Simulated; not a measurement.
# Co4Pr4Al2, a composed functional: a self-consistent calculation at fixed positions

Program: an electronic-structure code (development build), plane waves with its own PAW datasets. The cell is strained, with displaced atoms. It was generated, and needn't be a real material.

## Input

Lengths are in Å, energies in eV and positions fractional. Keys for the starting density, mixing and convergence are left out.

```yaml
crystal:
  lattice:
    - [-0.005317, 5.645925, -0.006058]
    - [6.322871, -2.833666, 4.360692]
    - [2.12492, 2.825729, -4.390446]
  atoms:
    - { symbol: Co, position: [0.702852, 0.23153, 0.269536] }
    - { symbol: Co, position: [0.704845, 0.770726, 0.760368] }
    - { symbol: Co, position: [0.237204, 0.225761, 0.243339] }
    - { symbol: Co, position: [0.297669, 0.738164, 0.720409] }
    - { symbol: Pr, position: [0.296159, 0.417603, 0.812539] }
    - { symbol: Pr, position: [0.315173, 0.871637, 0.272394] }
    - { symbol: Pr, position: [0.681198, 0.099091, 0.69444] }
    - { symbol: Pr, position: [0.746601, 0.600648, 0.166788] }
    - { symbol: Al, position: [0.979723, 0.998266, 4.1e-05] }
    - { symbol: Al, position: [0.010038, 0.475584, 0.482229] }
kpoints:
  mp_grid: { grid: [4, 3, 4], shift: [0.0, 0.5, 0.0] }
magnetization:
  spin_polarized: false
scf:
  occupations: { method: fermi_dirac }
  lower_state_search: "off"
hamiltonian:
  pseudopotentials: { kind: paw }
  xc: { exchange: rpbe, correlation: pbe }
basis:
  ecutwfc: 420
```

## Result

- Free energy: -49383.7477 eV per cell, -4938.3748 eV per atom (its zero depends on the PAW datasets)
- Energy extrapolated to zero smearing: -49382.9542 eV per cell
- Valence electrons: 126
- k-points at the start of the run: 26
- Spin: not polarised

Electrons near each atom are the smooth valence density's integral over a sphere (radii in Å: Co 1.39, Pr 1.40, Al 1.40). The spheres may overlap, only waves up to 11 Å⁻¹ are summed, and the values aren't ionic charges.

| Atom | Electrons |
|---|---|
| Co 1 | 16.53 |
| Co 2 | 16.64 |
| Co 3 | 16.54 |
| Co 4 | 16.64 |
| Pr 5 | 10.47 |
| Pr 6 | 10.50 |
| Pr 7 | 10.47 |
| Pr 8 | 10.47 |
| Al 9 | 2.15 |
| Al 10 | 2.12 |

Long-wave Fourier components of the smooth valence density, as the integral over the cell of the density times exp(-iG·r), in electrons:

| h k l | d, Å | Re | Im |
|---|---|---|---|
| 0 1 0 | 7.588 | 3.34 | 2.40 |
| 0 0 1 | 4.820 | 0.65 | -0.33 |
| 1 -1 1 | 4.750 | -16.1 | -0.64 |
| 1 0 0 | 4.741 | -18.7 | -0.15 |
| 1 -1 0 | 4.540 | -4.21 | 8.61 |
| 1 0 1 | 4.537 | 0.70 | -6.60 |
| 0 1 -1 | 4.380 | 32.8 | 4.59 |
| 0 1 1 | 3.815 | -44.6 | -1.84 |
| 0 2 0 | 3.794 | -44.1 | -5.85 |
| 1 -2 1 | 3.657 | 3.17 | 8.06 |
| 1 1 0 | 3.647 | -2.61 | -1.23 |
| 1 -2 0 | 3.385 | -6.81 | 2.52 |
| 1 1 1 | 3.379 | -22.3 | -0.66 |
| 0 2 -1 | 3.228 | 10.9 | -2.30 |

This state isn't known to be the ground state. Spin polarisation was switched off, and a magnetic state may lie much lower.
